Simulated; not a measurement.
# TlAg, r2SCAN with spin-orbit coupling: a self-consistent calculation at fixed positions

Program: an electronic-structure code (development build), plane waves with its own PAW datasets. The cell is a known structure type with other elements put in, then strained and with its atoms displaced. It was generated, and needn't be a real material.

## Input

Lengths are in Å, energies in eV and positions fractional. Keys for the starting density, mixing and convergence are left out.

```yaml
crystal:
  lattice:
    - [3.408924, 0.013628, 0.02979]
    - [0.013628, 3.386116, -0.05585]
    - [0.02979, -0.05585, 3.434359]
  atoms:
    - { symbol: Tl, position: [0.50813, 0.480191, 0.501326] }
    - { symbol: Ag, position: [0.971833, 0.019355, 0.009342] }
kpoints:
  mp_grid: { grid: [5, 5, 5], shift: [0.0, 0.0, 0.0] }
magnetization:
  noncollinear: true
  spin_orbit: true
scf:
  occupations: { method: fermi_dirac, width: 0.0616 }
hamiltonian:
  pseudopotentials: { kind: paw_fr }
  xc: r2scan
basis:
  ecutwfc: 500
```

## Result

- Free energy: -19021.4606 eV per cell, -9510.7303 eV per atom (its zero depends on the PAW datasets)
- Energy extrapolated to zero smearing: -19021.4574 eV per cell
- Valence electrons: 32
- k-points at the start of the run: 63
- Spin: spinor wavefunctions, with every site's spin moment under 0.01 μB

Electrons near each atom are the smooth valence density's integral over a sphere (radii in Å: Tl 1.40, Ag 1.40). The spheres may overlap, only waves up to 11 Å⁻¹ are summed, and the values aren't ionic charges.

| Atom | Electrons |
|---|---|
| Tl 1 | 11.45 |
| Ag 2 | 18.11 |

Long-wave Fourier components of the smooth valence density, as its integral over the cell times exp(-iG·r), in electrons:

| h k l | d, Å | Re | Im |
|---|---|---|---|
| 0 0 1 | 3.433 | 5.87 | -0.75 |
| 1 0 0 | 3.408 | 5.68 | 2.83 |
| 0 1 0 | 3.385 | 5.84 | -2.63 |
| 0 1 -1 | 2.451 | 15.9 | 0.03 |
| 1 0 1 | 2.440 | 15.8 | 0.94 |
| 1 1 0 | 2.412 | 15.7 | 0.96 |
| 1 0 -1 | 2.398 | 15.3 | 2.22 |
| 1 -1 0 | 2.392 | 15.0 | 2.17 |
| 0 1 1 | 2.371 | 15.2 | -1.27 |
| 1 -1 1 | 1.996 | 4.41 | 2.69 |
| 1 1 -1 | 1.984 | 4.52 | 0.64 |
| 1 1 1 | 1.963 | 4.53 | -0.27 |
| 1 -1 -1 | 1.930 | 4.00 | 3.39 |
| 0 0 2 | 1.716 | 9.30 | -0.82 |

This state isn't known to be the ground state.
